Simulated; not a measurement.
# S4N4C4Ca2, a composed functional: a self-consistent calculation at fixed positions

Program: an electronic-structure code (development build), plane waves with its own PAW datasets. The cell is disordered. It was generated, and needn't be a real material.

## Input

Lengths are in Å, energies in eV and positions fractional. Keys for the starting density, mixing and convergence are left out.

```yaml
crystal:
  lattice:
    - [6.613397, -0.014926, 0.070414]
    - [-0.302453, 6.805382, -0.089099]
    - [-0.317884, -0.179464, 5.908299]
  atoms:
    - { symbol: S, position: [0.895593, 0.40038, 0.26513] }
    - { symbol: S, position: [0.797197, 0.12689, 0.813596] }
    - { symbol: S, position: [0.124334, 0.120265, 0.090207] }
    - { symbol: S, position: [0.103756, 0.956477, 0.532087] }
    - { symbol: "N", position: [0.718661, 0.035021, 0.252979] }
    - { symbol: "N", position: [0.428475, 0.299097, 0.71093] }
    - { symbol: "N", position: [0.747775, 0.715363, 0.426526] }
    - { symbol: "N", position: [0.533186, 0.357884, 0.222294] }
    - { symbol: C, position: [0.251394, 0.35014, 0.392789] }
    - { symbol: C, position: [0.452362, 0.863194, 0.438535] }
    - { symbol: C, position: [0.47314, 0.101051, 0.993986] }
    - { symbol: C, position: [0.966409, 0.800136, 0.167262] }
    - { symbol: Ca, position: [0.054701, 0.531226, 0.77265] }
    - { symbol: Ca, position: [0.569144, 0.692082, 0.924089] }
kpoints:
  mp_grid: { grid: [3, 3, 3], shift: [0.0, 0.5, 0.0] }
magnetization:
  spin_polarized: false
scf:
  occupations: { method: fermi_dirac, width: 0.0932 }
  lower_state_search: "off"
hamiltonian:
  pseudopotentials: { kind: paw }
  xc: { exchange: rpw86, correlation: none }
basis:
  ecutwfc: 420
```

## Result

- Free energy: -9719.3627 eV per cell, -694.2402 eV per atom (its zero depends on the PAW datasets)
- Energy extrapolated to zero smearing: -9719.2162 eV per cell
- Valence electrons: 80
- k-points at the start of the run: 14
- Spin: not polarised

Electrons near each atom are the smooth valence density's integral over a sphere (radii in Å: S 1.32, N 1.02, C 1.06, Ca 1.40). The spheres may overlap, only waves up to 11 Å⁻¹ are summed, and the values aren't ionic charges.

| Atom | Electrons |
|---|---|
| S 1 | 4.93 |
| S 2 | 4.94 |
| S 3 | 4.97 |
| S 4 | 4.89 |
| N 5 | 4.18 |
| N 6 | 4.24 |
| N 7 | 4.24 |
| N 8 | 4.24 |
| C 9 | 3.04 |
| C 10 | 2.97 |
| C 11 | 3.06 |
| C 12 | 3.07 |
| Ca 13 | 8.26 |
| Ca 14 | 8.23 |

Long-wave Fourier components of the smooth valence density, as the integral over the cell of the density times exp(-iG·r), in electrons:

| h k l | d, Å | Re | Im |
|---|---|---|---|
| 0 1 0 | 6.799 | 0.12 | -2.66 |
| 1 0 0 | 6.600 | 0.13 | 5.72 |
| 0 0 1 | 5.909 | 3.69 | -3.02 |
| 1 -1 0 | 4.855 | 5.13 | 0.95 |
| 1 1 0 | 4.625 | -7.69 | 2.31 |
| 0 1 -1 | 4.558 | 2.14 | 3.57 |
| 1 0 -1 | 4.504 | -9.57 | 3.12 |
| 0 1 1 | 4.368 | -2.24 | -7.43 |
| 1 0 1 | 4.307 | 1.84 | 3.67 |
| 1 -1 -1 | 3.756 | 2.77 | 7.71 |
| 1 1 -1 | 3.754 | 3.63 | -0.46 |
| 1 -1 1 | 3.747 | -3.96 | -1.65 |
| 1 1 1 | 3.539 | -0.76 | -3.99 |
| 0 2 0 | 3.400 | -1.27 | -1.24 |

This state isn't known to be the ground state.
